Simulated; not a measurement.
# Mn12Pr, PBE: a self-consistent calculation at fixed positions

Program: an electronic-structure code (development build), plane waves with its own PAW datasets. The cell is a known structure type with other elements put in, then strained and with its atoms displaced. It was generated, and needn't be a real material.

## Input

Lengths are in Å, energies in eV and positions fractional. Keys for the starting density, mixing and convergence are left out.

```yaml
crystal:
  lattice:
    - [0.013561, 0.008651, 4.776373]
    - [4.268701, -4.241709, 2.392607]
    - [4.255496, 4.242065, -2.368191]
  atoms:
    - { symbol: Mn, position: [0.999366, 0.360822, 0.359747] }
    - { symbol: Mn, position: [0.369711, 0.633782, 0.355329] }
    - { symbol: Mn, position: [0.002052, 0.634625, 0.641552] }
    - { symbol: Mn, position: [0.635139, 0.362713, 0.636592] }
    - { symbol: Mn, position: [0.496872, 0.003923, 0.494682] }
    - { symbol: Mn, position: [0.508479, 0.495871, 0.005325] }
    - { symbol: Mn, position: [0.998742, 0.001738, 0.500546] }
    - { symbol: Mn, position: [0.996958, 0.503075, 0.008317] }
    - { symbol: Mn, position: [0.484689, 0.779471, 0.77024] }
    - { symbol: Mn, position: [0.278999, 0.218018, 0.781364] }
    - { symbol: Mn, position: [0.511183, 0.218194, 0.227427] }
    - { symbol: Mn, position: [0.722993, 0.775181, 0.218382] }
    - { symbol: Pr, position: [0.998413, 0.001426, 0.00135] }
kpoints:
  mp_grid: { grid: [4, 3, 3], shift: [0.5, 0.5, 0.5] }
magnetization:
  spin_polarized: false
scf:
  occupations: { method: fermi_dirac }
  lower_state_search: "off"
hamiltonian:
  pseudopotentials: { kind: paw }
  xc: pbe
basis:
  ecutwfc: 420
```

## Result

- Free energy: -53718.9402 eV per cell, -4132.2262 eV per atom (its zero depends on the PAW datasets)
- Energy extrapolated to zero smearing: -53718.4504 eV per cell
- Valence electrons: 193
- k-points at the start of the run: 18
- Spin: not polarised

Electrons near each atom are the smooth valence density's integral over a sphere (radii in Å: Mn 1.40, Pr 1.40). The spheres may overlap, only waves up to 11 Å⁻¹ are summed, and the values aren't ionic charges.

| Atom | Electrons |
|---|---|
| Mn 1 | 14.74 |
| Mn 2 | 14.72 |
| Mn 3 | 14.66 |
| Mn 4 | 14.70 |
| Mn 5 | 15.03 |
| Mn 6 | 15.05 |
| Mn 7 | 15.05 |
| Mn 8 | 15.03 |
| Mn 9 | 14.83 |
| Mn 10 | 14.81 |
| Mn 11 | 14.91 |
| Mn 12 | 14.87 |
| Pr 13 | 10.53 |

Long-wave Fourier components of the smooth valence density, as its integral over the cell times exp(-iG·r), in electrons:

| h k l | d, Å | Re | Im |
|---|---|---|---|
| 0 0 1 | 6.016 | -15.1 | -2.00 |
| 0 1 0 | 6.016 | -15.2 | -0.97 |
| 0 1 1 | 4.262 | -19.4 | 1.97 |
| 0 1 -1 | 4.246 | -18.7 | -0.29 |
| 1 1 0 | 4.177 | -10.4 | -0.99 |
| 1 0 0 | 4.170 | -12.5 | 0.68 |
| 1 0 -1 | 4.157 | -12.9 | 0.12 |
| 1 1 -1 | 4.157 | -12.0 | -0.56 |
| 0 0 2 | 3.008 | -0.35 | -1.77 |
| 0 2 0 | 3.008 | 2.59 | -1.99 |
| 1 1 1 | 2.988 | 4.43 | 0.42 |
| 1 2 0 | 2.983 | 4.90 | 0.18 |
| 1 0 1 | 2.982 | 7.78 | 1.03 |
| 1 -1 0 | 2.975 | 3.24 | -1.63 |

This state isn't known to be the ground state.
